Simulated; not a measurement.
# Lu2B4, a composed functional: a self-consistent calculation at fixed positions

Program: an electronic-structure code (development build), plane waves with its own PAW datasets. The cell is a known structure type with other elements put in, at an estimated volume. It was generated, and needn't be a real material.

## Input

Lengths are in Å, energies in eV and positions fractional. Keys for the starting density, mixing and convergence are left out.

```yaml
crystal:
  lattice:
    - [0.0, 3.429548, 0.0]
    - [3.429548, 0.0, 0.0]
    - [1.714774, 1.714774, -5.936589]
  atoms:
    - { symbol: Lu, position: [0.0, 0.0, 0.0] }
    - { symbol: Lu, position: [0.75, 0.25, 0.5] }
    - { symbol: B, position: [0.417, 0.417, 0.166] }
    - { symbol: B, position: [0.167, 0.667, 0.666] }
    - { symbol: B, position: [0.333, 0.833, 0.334] }
    - { symbol: B, position: [0.583, 0.583, 0.834] }
kpoints:
  mp_grid: { grid: [4, 4, 2], shift: [0, 0, 0] }
magnetization:
  spin_polarized: false
scf:
  occupations: { method: fermi_dirac }
hamiltonian:
  pseudopotentials: { kind: paw }
  xc: { exchange: pbesol, correlation: pbesol, exx: { coeff: 0.367 } }
basis:
  ecutwfc: 420
```

## Result

The hybrid ran on the mesh above. Its free energy and density were then corrected to a 6×6×3 mesh, by adding the change that a PBEsol run showed between the two meshes.

- Free energy: -29935.2007 eV per cell, -4989.2001 eV per atom (its zero depends on the PAW datasets)
- Valence electrons: 62
- k-points at the start of the run: 14
- Spin: not polarised

Electrons near each atom are the smooth valence density's integral over a sphere (radii in Å: Lu 1.40, B 1.15). The spheres may overlap, only waves up to 11 Å⁻¹ are summed, and the values aren't ionic charges.

| Atom | Electrons |
|---|---|
| Lu 1 | 23.16 |
| Lu 2 | 23.16 |
| B 3 | 2.86 |
| B 4 | 2.86 |
| B 5 | 2.86 |
| B 6 | 2.86 |

Long-wave Fourier components of the smooth valence density, as the integral over the cell of the density times exp(-iG·r), in electrons:

| h k l | d, Å | Re | Im |
|---|---|---|---|
| 0 1 0 | 3.295 | 15.4 | -15.4 |
| 0 1 1 | 3.295 | 15.4 | 15.4 |
| 1 0 0 | 3.295 | 15.4 | 15.4 |
| 1 0 1 | 3.295 | 15.4 | -15.4 |
| 0 0 2 | 2.968 | 31.4 | 0.00 |
| 0 1 2 | 2.592 | 15.6 | -15.6 |
| 0 1 -1 | 2.592 | 15.6 | 15.6 |
| 1 0 2 | 2.592 | 15.6 | 15.6 |
| 1 0 -1 | 2.592 | 15.6 | -15.6 |
| 1 1 0 | 2.245 | 29.5 | 0.00 |
| 1 1 2 | 2.245 | 29.5 | 0.00 |
| 1 -1 1 | 2.245 | 29.4 | 0.00 |
| 1 -1 -1 | 2.245 | 29.4 | 0.00 |
| 0 1 3 | 1.952 | 12.9 | 12.9 |

This state isn't known to be the ground state.
